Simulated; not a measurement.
# Ca3HgP, HSE06: a self-consistent calculation at fixed positions

Program: an electronic-structure code (development build), plane waves with its own PAW datasets. The cell is a known structure type with other elements put in, at an estimated volume. It was generated, and needn't be a real material.

## Input

Lengths are in Å, energies in eV and positions fractional. Keys for the starting density, mixing and convergence are left out.

```yaml
crystal:
  lattice:
    - [4.991037, 0.0, 0.0]
    - [0.0, 4.991037, 0.0]
    - [0.0, 0.0, 4.991037]
  atoms:
    - { symbol: Ca, position: [0.0, 0.5, 0.5] }
    - { symbol: Ca, position: [0.5, 0.0, 0.5] }
    - { symbol: Ca, position: [0.5, 0.5, 0.0] }
    - { symbol: Hg, position: [0.5, 0.5, 0.5] }
    - { symbol: P, position: [0.0, 0.0, 0.0] }
kpoints:
  mp_grid: { grid: [2, 2, 2], shift: [0, 0, 0] }
magnetization:
  spin_polarized: false
scf:
  occupations: { method: fermi_dirac }
hamiltonian:
  pseudopotentials: { kind: paw }
  xc: hse06
basis:
  ecutwfc: 420
```

## Result

The hybrid ran on the mesh above. Its free energy and density were then corrected to a 4×4×4 mesh, by adding the change that a PBE run showed between the two meshes.

- Free energy: -20022.4116 eV per cell, -4004.4823 eV per atom (its zero depends on the PAW datasets)
- Valence electrons: 55
- k-points at the start of the run: 4
- Spin: not polarised

Electrons near each atom are the smooth valence density's integral over a sphere (radii in Å: Ca 1.40, Hg 1.40, P 1.39). The spheres may overlap, only waves up to 11 Å⁻¹ are summed, and the values aren't ionic charges.

| Atom | Electrons |
|---|---|
| Ca 1 | 8.75 |
| Ca 2 | 8.75 |
| Ca 3 | 8.75 |
| Hg 4 | 19.34 |
| P 5 | 4.15 |

Long-wave Fourier components of the smooth valence density, as its integral over the cell times exp(-iG·r), in electrons:

| h k l | d, Å | Re | Im |
|---|---|---|---|
| 0 0 1 | 4.991 | -20.8 | 0.00 |
| 0 1 0 | 4.991 | -20.8 | 0.00 |
| 1 0 0 | 4.991 | -20.8 | 0.00 |
| 0 1 1 | 3.529 | 10.3 | 0.00 |
| 0 1 -1 | 3.529 | 10.3 | 0.00 |
| 1 0 1 | 3.529 | 10.3 | 0.00 |
| 1 0 -1 | 3.529 | 10.3 | 0.00 |
| 1 1 0 | 3.529 | 10.3 | 0.00 |
| 1 -1 0 | 3.529 | 10.3 | 0.00 |
| 1 1 1 | 2.882 | 5.78 | 0.00 |
| 1 1 -1 | 2.882 | 5.78 | 0.00 |
| 1 -1 1 | 2.882 | 5.78 | 0.00 |
| 1 -1 -1 | 2.882 | 5.78 | 0.00 |
| 0 0 2 | 2.495 | 25.5 | 0.00 |

This state isn't known to be the ground state.
